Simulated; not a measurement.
# FeSnAg2S5, PBE: a self-consistent calculation at fixed positions

Program: an electronic-structure code (development build), plane waves with its own PAW datasets. The cell is a crystal's, with a point defect. It was generated, and needn't be a real material.

## Input

Lengths are in Å, energies in eV and positions fractional. Keys for the starting density, mixing and convergence are left out.

```yaml
crystal:
  lattice:
    - [0.205506, 6.002653, -0.062552]
    - [6.158584, 0.205506, -0.031939]
    - [3.212538, 3.163798, -5.694496]
  atoms:
    - { symbol: Fe, position: [0.040986, 0.992244, 0.995441] }
    - { symbol: Sn, position: [0.49063, 0.499252, 0.02728] }
    - { symbol: Ag, position: [0.250132, 0.759993, 0.484632] }
    - { symbol: Ag, position: [0.716103, 0.250269, 0.523285] }
    - { symbol: S, position: [0.377491, 0.350871, 0.741875] }
    - { symbol: S, position: [0.625401, 0.121531, 0.23907] }
    - { symbol: S, position: [0.88512, 0.862582, 0.802413] }
    - { symbol: S, position: [0.148412, 0.638865, 0.252312] }
    - { symbol: S, position: [0.764662, 0.693008, 0.504411] }
kpoints:
  mp_grid: { grid: [4, 4, 3], shift: [0.5, 0.5, 0.0] }
magnetization:
  spin_polarized: false
scf:
  occupations: { method: methfessel_paxton, width: 0.0356 }
  lower_state_search: "off"
hamiltonian:
  pseudopotentials: { kind: paw }
  xc: pbe
total_charge: 1
basis:
  ecutwfc: 420
```

## Result

- Free energy: -30200.2951 eV per cell, -3355.5883 eV per atom (its zero depends on the PAW datasets)
- Energy extrapolated to zero smearing: -30200.2944 eV per cell
- Valence electrons: 97
- k-points at the start of the run: 24
- Spin: not polarised

Electrons near each atom are the smooth valence density's integral over a sphere (radii in Å: Fe 1.40, Sn 1.40, Ag 1.40, S 1.32). The spheres may overlap, only waves up to 11 Å⁻¹ are summed, and the values aren't ionic charges.

| Atom | Electrons |
|---|---|
| Fe 1 | 15.19 |
| Sn 2 | 12.16 |
| Ag 3 | 17.97 |
| Ag 4 | 18.04 |
| S 5 | 5.32 |
| S 6 | 5.19 |
| S 7 | 5.12 |
| S 8 | 5.40 |
| S 9 | 5.10 |

Long-wave Fourier components of the smooth valence density, as its integral over the cell times exp(-iG·r), in electrons:

| h k l | d, Å | Re | Im |
|---|---|---|---|
| 0 0 1 | 5.646 | -10.5 | -0.78 |
| 0 1 1 | 5.421 | 9.47 | -0.72 |
| 0 1 0 | 5.378 | 2.88 | 5.02 |
| 1 0 1 | 5.338 | 2.41 | -4.43 |
| 1 0 0 | 5.248 | -1.08 | -0.68 |
| 1 1 1 | 4.443 | -3.42 | -4.21 |
| 1 -1 0 | 4.153 | -4.01 | -10.1 |
| 1 1 2 | 3.530 | 44.0 | -16.5 |
| 1 1 0 | 3.455 | 45.3 | 11.9 |
| 1 -1 1 | 3.358 | 46.4 | 12.1 |
| 1 -1 -1 | 3.333 | 42.7 | -8.48 |
| 0 1 2 | 3.224 | -4.70 | 8.60 |
| 1 0 2 | 3.217 | 6.97 | 5.55 |
| 0 1 -1 | 3.197 | 0.82 | -2.99 |

This state isn't known to be the ground state.
